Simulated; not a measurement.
# S8K2Bi4Cu2, PBEsol: a self-consistent calculation at fixed positions

Program: an electronic-structure code (development build), plane waves with its own PAW datasets. The cell is a slab in vacuum. It was generated, and needn't be a real material.

## Input

Lengths are in Å, energies in eV and positions fractional. Keys for the starting density, mixing and convergence are left out.

```yaml
crystal:
  lattice:
    - [15.769136, 0.0, 0.0]
    - [-0.580158, 3.996615, 0.0]
    - [0.0, 0.0, 22.49419918]
  atoms:
    - { symbol: S, position: [0.830132, 0.409094, 0.6221248] }
    - { symbol: S, position: [0.229942, 0.078367, 0.47945505] }
    - { symbol: K, position: [0.176156, 0.566168, 0.60555155] }
    - { symbol: K, position: [0.659336, 0.825872, 0.57423704] }
    - { symbol: S, position: [0.826868, 0.86939, 0.4463765] }
    - { symbol: S, position: [0.429383, 0.697864, 0.57949824] }
    - { symbol: S, position: [0.399793, 0.664655, 0.41940009] }
    - { symbol: S, position: [0.99535, 0.941695, 0.55757295] }
    - { symbol: Bi, position: [0.918573, 0.450497, 0.49611233] }
    - { symbol: Bi, position: [0.418415, 0.14407, 0.50124564] }
    - { symbol: Bi, position: [0.727746, 0.313994, 0.3778752] }
    - { symbol: Bi, position: [0.248634, 0.56405, 0.40092502] }
    - { symbol: S, position: [0.049121, 0.461451, 0.43027839] }
    - { symbol: S, position: [0.55459, 0.270026, 0.47821621] }
    - { symbol: Cu, position: [0.571592, 0.755241, 0.41912019], spin: 1.0 }
    - { symbol: Cu, position: [0.092005, 0.006063, 0.45598198], spin: -1.0 }
kpoints:
  mp_grid: { grid: [2, 5, 1], shift: [0.0, 0.0, 0.0] }
magnetization:
  spin_polarized: true
scf:
  occupations: { method: fermi_dirac, width: 0.0764 }
hamiltonian:
  pseudopotentials: { kind: paw }
  xc: pbesol
efield:
  axis: 3
  dipole_correction: true
basis:
  ecutwfc: 420
```

## Result

- Free energy: -72255.9906 eV per cell, -4515.9994 eV per atom (its zero depends on the PAW datasets)
- Energy extrapolated to zero smearing: -72255.8897 eV per cell
- Valence electrons: 164
- k-points at the start of the run: 6
- Spin: collinear
- Total spin moment of the cell: about -1.2 μB

Electrons near each atom are the smooth valence density's integral over a sphere (radii in Å: S 1.32, K 1.40, Bi 1.40, Cu 1.40). The spheres may overlap, only waves up to 11 Å⁻¹ are summed, and the values aren't ionic charges. The spin moments are the program's own, from other spheres that don't overlap.

| Atom | Electrons | Spin moment, μB |
|---|---|---|
| S 1 | 4.90 | -0.78 |
| S 2 | 5.33 | 0.00 |
| K 3 | 7.77 | 0.00 |
| K 4 | 7.79 | 0.00 |
| S 5 | 5.18 | -0.01 |
| S 6 | 5.21 | 0.00 |
| S 7 | 5.40 | 0.00 |
| S 8 | 5.17 | -0.10 |
| Bi 9 | 12.76 | 0.00 |
| Bi 10 | 13.04 | 0.00 |
| Bi 11 | 12.59 | 0.00 |
| Bi 12 | 12.80 | 0.00 |
| S 13 | 5.46 | -0.02 |
| S 14 | 5.55 | 0.00 |
| Cu 15 | 18.22 | 0.00 |
| Cu 16 | 18.86 | -0.04 |

Long-wave Fourier components of the smooth valence density, as its integral over the cell times exp(-iG·r), in electrons:

| h k l | d, Å | Re | Im |
|---|---|---|---|
| 0 0 1 | 22.494 | -145 | -23.9 |
| 1 0 0 | 15.606 | -1.70 | -3.54 |
| 1 0 1 | 12.822 | 1.14 | 11.8 |
| 1 0 -1 | 12.822 | -0.13 | -0.73 |
| 0 0 2 | 11.247 | 95.7 | 40.0 |
| 1 0 2 | 9.124 | 3.62 | -18.1 |
| 1 0 -2 | 9.124 | 1.94 | -1.08 |
| 2 0 0 | 7.803 | 6.40 | -14.4 |
| 0 0 3 | 7.498 | -38.4 | -44.5 |
| 2 0 1 | 7.372 | -21.9 | 15.9 |
| 2 0 -1 | 7.372 | -1.18 | 6.92 |
| 1 0 3 | 6.758 | -12.1 | 16.8 |
| 1 0 -3 | 6.758 | -2.37 | 6.67 |
| 2 0 2 | 6.411 | 40.3 | -8.11 |

This state isn't known to be the ground state.
